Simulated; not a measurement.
# Pd5ZnSe, PBE: a self-consistent calculation at fixed positions

Program: an electronic-structure code (development build), plane waves with its own PAW datasets. The cell is strained, with displaced atoms. It was generated, and needn't be a real material.

## Input

Lengths are in Å, energies in eV and positions fractional. Keys for the starting density, mixing and convergence are left out.

```yaml
crystal:
  lattice:
    - [3.8832, -0.009126, -0.021072]
    - [-0.009126, 3.949613, 0.01513]
    - [-0.03701, 0.026574, 6.956546]
  atoms:
    - { symbol: Pd, position: [0.559815, 0.972708, 0.709252], spin: 1, spin_axis: [0.13774, 0.02997, 0.99001] }
    - { symbol: Pd, position: [0.031598, 0.482693, 0.709461], spin: 1, spin_axis: [0.94912, 0.31472, 0.01109] }
    - { symbol: Pd, position: [0.458151, 0.944975, 0.290591], spin: 1, spin_axis: [0.13092, 0.75948, 0.63722] }
    - { symbol: Pd, position: [0.973681, 0.539033, 0.250609], spin: 1, spin_axis: [0.53529, -0.22698, 0.8136] }
    - { symbol: Pd, position: [0.969499, 0.944835, 0.020649], spin: 1, spin_axis: [0.36009, -0.67295, 0.64612] }
    - { symbol: Zn, position: [0.464698, 0.475019, 0.972787] }
    - { symbol: Se, position: [0.98494, 0.990954, 0.495422] }
kpoints:
  mp_grid: { grid: [5, 5, 3], shift: [0.0, 0.0, 0.0] }
magnetization:
  noncollinear: true
  spin_orbit: false
scf:
  occupations: { method: cold, width: 0.0211 }
hamiltonian:
  pseudopotentials: { kind: paw }
  xc: pbe
basis:
  ecutwfc: 420
```

## Result

- Free energy: -43652.3106 eV per cell, -6236.0444 eV per atom (its zero depends on the PAW datasets)
- Energy extrapolated to zero smearing: -43652.3106 eV per cell
- Valence electrons: 118
- k-points at the start of the run: 75
- Spin: spinor wavefunctions, with every site's spin moment under 0.01 μB

Electrons near each atom are the smooth valence density's integral over a sphere (radii in Å: Pd 1.40, Zn 1.40, Se 1.40). The spheres may overlap, only waves up to 11 Å⁻¹ are summed, and the values aren't ionic charges.

| Atom | Electrons |
|---|---|
| Pd 1 | 17.57 |
| Pd 2 | 17.48 |
| Pd 3 | 17.58 |
| Pd 4 | 17.68 |
| Pd 5 | 17.56 |
| Zn 6 | 11.38 |
| Se 7 | 15.70 |

Long-wave Fourier components of the smooth valence density, as its integral over the cell times exp(-iG·r), in electrons:

| h k l | d, Å | Re | Im |
|---|---|---|---|
| 0 0 1 | 6.956 | 0.10 | -1.20 |
| 0 1 0 | 3.950 | 15.4 | 12.9 |
| 1 0 0 | 3.883 | 17.5 | 2.72 |
| 0 0 2 | 3.478 | -13.9 | -5.81 |
| 0 1 1 | 3.446 | -4.05 | -1.80 |
| 0 1 -1 | 3.423 | -18.8 | 3.73 |
| 1 0 -1 | 3.406 | -2.28 | 3.11 |
| 1 0 1 | 3.375 | -7.37 | -3.81 |
| 1 -1 0 | 2.775 | -11.5 | 4.75 |
| 1 1 0 | 2.763 | -14.3 | 7.96 |
| 0 1 2 | 2.620 | 13.5 | -3.15 |
| 1 0 -2 | 2.605 | 7.22 | 9.89 |
| 0 1 -2 | 2.600 | 13.7 | -3.44 |
| 1 -1 -1 | 2.589 | 26.8 | -4.86 |

This state isn't known to be the ground state.
